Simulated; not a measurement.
# Re8Yb4, PBE: a self-consistent calculation at fixed positions

Program: an electronic-structure code (development build), plane waves with its own PAW datasets. The cell is a known structure type with other elements put in, then strained and with its atoms displaced. It was generated, and needn't be a real material.

## Input

Lengths are in Å, energies in eV and positions fractional. Keys for the starting density, mixing and convergence are left out.

```yaml
crystal:
  lattice:
    - [6.038003, 0.018338, -0.00659]
    - [-3.003121, 5.234032, 0.02036]
    - [-0.010677, 0.031926, 9.761025]
  atoms:
    - { symbol: Re, position: [0.88536, 0.735269, 0.261551] }
    - { symbol: Re, position: [0.197327, 0.858813, 0.749572] }
    - { symbol: Re, position: [0.330613, 0.159881, 0.263082] }
    - { symbol: Re, position: [0.202063, 0.324867, 0.755811] }
    - { symbol: Re, position: [0.842856, 0.185469, 0.231908] }
    - { symbol: Re, position: [0.680812, 0.838487, 0.743457] }
    - { symbol: Yb, position: [0.295348, 0.623184, 0.07781] }
    - { symbol: Yb, position: [0.651221, 0.318511, 0.575436] }
    - { symbol: Yb, position: [0.361002, 0.703965, 0.446644] }
    - { symbol: Yb, position: [0.68127, 0.307551, 0.91758] }
    - { symbol: Re, position: [0.003492, 0.018313, 0.013675] }
    - { symbol: Re, position: [0.004141, 0.985601, 0.512225] }
kpoints:
  mp_grid: { grid: [4, 4, 2], shift: [0.0, 0.5, 0.0] }
magnetization:
  spin_polarized: false
scf:
  occupations: { method: fermi_dirac }
  lower_state_search: "off"
hamiltonian:
  pseudopotentials: { kind: paw }
  xc: pbe
basis:
  ecutwfc: 420
```

## Result

- Free energy: -142113.8592 eV per cell, -11842.8216 eV per atom (its zero depends on the PAW datasets)
- Energy extrapolated to zero smearing: -142113.4160 eV per cell
- Valence electrons: 216
- k-points at the start of the run: 16
- Spin: not polarised

Electrons near each atom are the smooth valence density's integral over a sphere (radii in Å: Re 1.40, Yb 1.40). The spheres may overlap, only waves up to 11 Å⁻¹ are summed, and the values aren't ionic charges.

| Atom | Electrons |
|---|---|
| Re 1 | 13.28 |
| Re 2 | 13.20 |
| Re 3 | 13.21 |
| Re 4 | 13.18 |
| Re 5 | 13.19 |
| Re 6 | 13.17 |
| Yb 7 | 21.89 |
| Yb 8 | 21.90 |
| Yb 9 | 21.88 |
| Yb 10 | 21.89 |
| Re 11 | 13.21 |
| Re 12 | 13.22 |

Long-wave Fourier components of the smooth valence density, as its integral over the cell times exp(-iG·r), in electrons:

| h k l | d, Å | Re | Im |
|---|---|---|---|
| 0 0 1 | 9.761 | -2.58 | 3.54 |
| 1 0 0 | 5.246 | -3.18 | -5.22 |
| 0 1 0 | 5.243 | 6.31 | -4.61 |
| 1 -1 0 | 5.219 | -6.60 | 0.53 |
| 0 0 2 | 4.880 | 2.63 | -6.29 |
| 0 1 1 | 4.631 | 6.62 | -10.6 |
| 1 0 1 | 4.624 | -0.84 | -10.3 |
| 1 0 -1 | 4.619 | 23.0 | 9.23 |
| 1 -1 -1 | 4.612 | -14.1 | 8.78 |
| 0 1 -1 | 4.606 | -19.3 | -9.92 |
| 1 -1 1 | 4.592 | 8.45 | 6.81 |
| 0 1 2 | 3.584 | -14.5 | 6.34 |
| 1 0 2 | 3.576 | -16.8 | -4.74 |
| 1 -1 -2 | 3.574 | -23.9 | 9.45 |

This state isn't known to be the ground state.
